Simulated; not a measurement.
# Se8La4Cu4, PBE: a self-consistent calculation at fixed positions

Program: an electronic-structure code (development build), plane waves with its own PAW datasets. The cell is a crystal's, with a point defect. It was generated, and needn't be a real material. It carries a charge of +1 e.

## Input

Lengths are in Å, energies in eV and positions fractional. Keys for the starting density, mixing and convergence are left out.

```yaml
crystal:
  lattice:
    - [6.886608, 0.036533, 0.203054]
    - [0.040648, 7.225284, -0.14533]
    - [-0.746828, -0.141999, 7.119725]
  atoms:
    - { symbol: Se, position: [0.585461, 0.282655, 0.004435], spin: 0.0 }
    - { symbol: Se, position: [0.41075, 0.770726, 0.505181], spin: 0.0 }
    - { symbol: Se, position: [0.41669, 0.734551, 0.994691], spin: 0.0 }
    - { symbol: Se, position: [0.597224, 0.223769, 0.505696], spin: 0.0 }
    - { symbol: La, position: [0.290865, 0.083446, 0.210444], spin: 0.0 }
    - { symbol: La, position: [0.699003, 0.563655, 0.299628], spin: 0.0 }
    - { symbol: La, position: [0.672141, 0.955976, 0.811455], spin: 0.0 }
    - { symbol: La, position: [0.307604, 0.450762, 0.696378], spin: 0.0 }
    - { symbol: Se, position: [0.087213, 0.385251, 0.289039], spin: 0.0 }
    - { symbol: Se, position: [0.927079, 0.889833, 0.233393], spin: 0.0 }
    - { symbol: Se, position: [0.909216, 0.607814, 0.727183], spin: 0.0 }
    - { symbol: Cu, position: [0.088054, 0.105464, 0.768089], spin: 1.0 }
    - { symbol: Cu, position: [0.069587, 0.646725, 0.048085], spin: 1.0 }
    - { symbol: Cu, position: [0.927895, 0.157481, 0.452798], spin: 1.0 }
    - { symbol: Cu, position: [0.920145, 0.325803, 0.943055], spin: 1.0 }
    - { symbol: Se, position: [0.064978, 0.829785, 0.541728], spin: 0.0 }
kpoints:
  mp_grid: { grid: [3, 3, 3], shift: [0.0, 0.5, 0.5] }
magnetization:
  spin_polarized: true
scf:
  occupations: { method: fermi_dirac, width: 0.0167 }
hamiltonian:
  pseudopotentials: { kind: paw }
  xc: pbe
total_charge: 1
basis:
  ecutwfc: 420
```

## Result

- Free energy: -95279.9340 eV per cell, -5954.9959 eV per atom (its zero depends on the PAW datasets)
- Energy extrapolated to zero smearing: -95279.9318 eV per cell
- Valence electrons: 247
- k-points at the start of the run: 14
- Spin: collinear, with every site's spin moment under 0.01 μB

Electrons near each atom are the smooth valence density's integral over a sphere (radii in Å: Se 1.40, La 1.40, Cu 1.40). The spheres may overlap, only waves up to 11 Å⁻¹ are summed, and the values aren't ionic charges.

| Atom | Electrons |
|---|---|
| Se 1 | 15.19 |
| Se 2 | 15.21 |
| Se 3 | 15.14 |
| Se 4 | 15.17 |
| La 5 | 8.27 |
| La 6 | 8.18 |
| La 7 | 8.25 |
| La 8 | 8.19 |
| Se 9 | 15.26 |
| Se 10 | 15.25 |
| Se 11 | 15.15 |
| Cu 12 | 18.48 |
| Cu 13 | 18.55 |
| Cu 14 | 18.69 |
| Cu 15 | 18.56 |
| Se 16 | 15.21 |

Long-wave Fourier components of the smooth valence density, as the integral over the cell of the density times exp(-iG·r), in electrons:

| h k l | d, Å | Re | Im |
|---|---|---|---|
| 0 1 0 | 7.221 | 0.23 | -6.97 |
| 0 0 1 | 7.134 | 0.42 | 3.60 |
| 1 0 0 | 6.870 | 52.6 | 0.61 |
| 0 1 -1 | 5.179 | -28.0 | -0.54 |
| 1 0 -1 | 5.144 | -0.30 | 0.40 |
| 1 1 0 | 4.995 | 25.3 | -6.28 |
| 0 1 1 | 4.977 | -22.8 | 3.40 |
| 1 -1 0 | 4.959 | -22.9 | 4.53 |
| 1 0 1 | 4.774 | -0.62 | -1.25 |
| 1 1 -1 | 4.259 | -27.1 | -1.56 |
| 1 -1 -1 | 4.124 | -20.6 | -2.78 |
| 1 -1 1 | 4.022 | -18.5 | -4.83 |
| 1 1 1 | 3.943 | -6.26 | 0.84 |
| 0 2 0 | 3.610 | -47.3 | -10.6 |

This state isn't known to be the ground state.
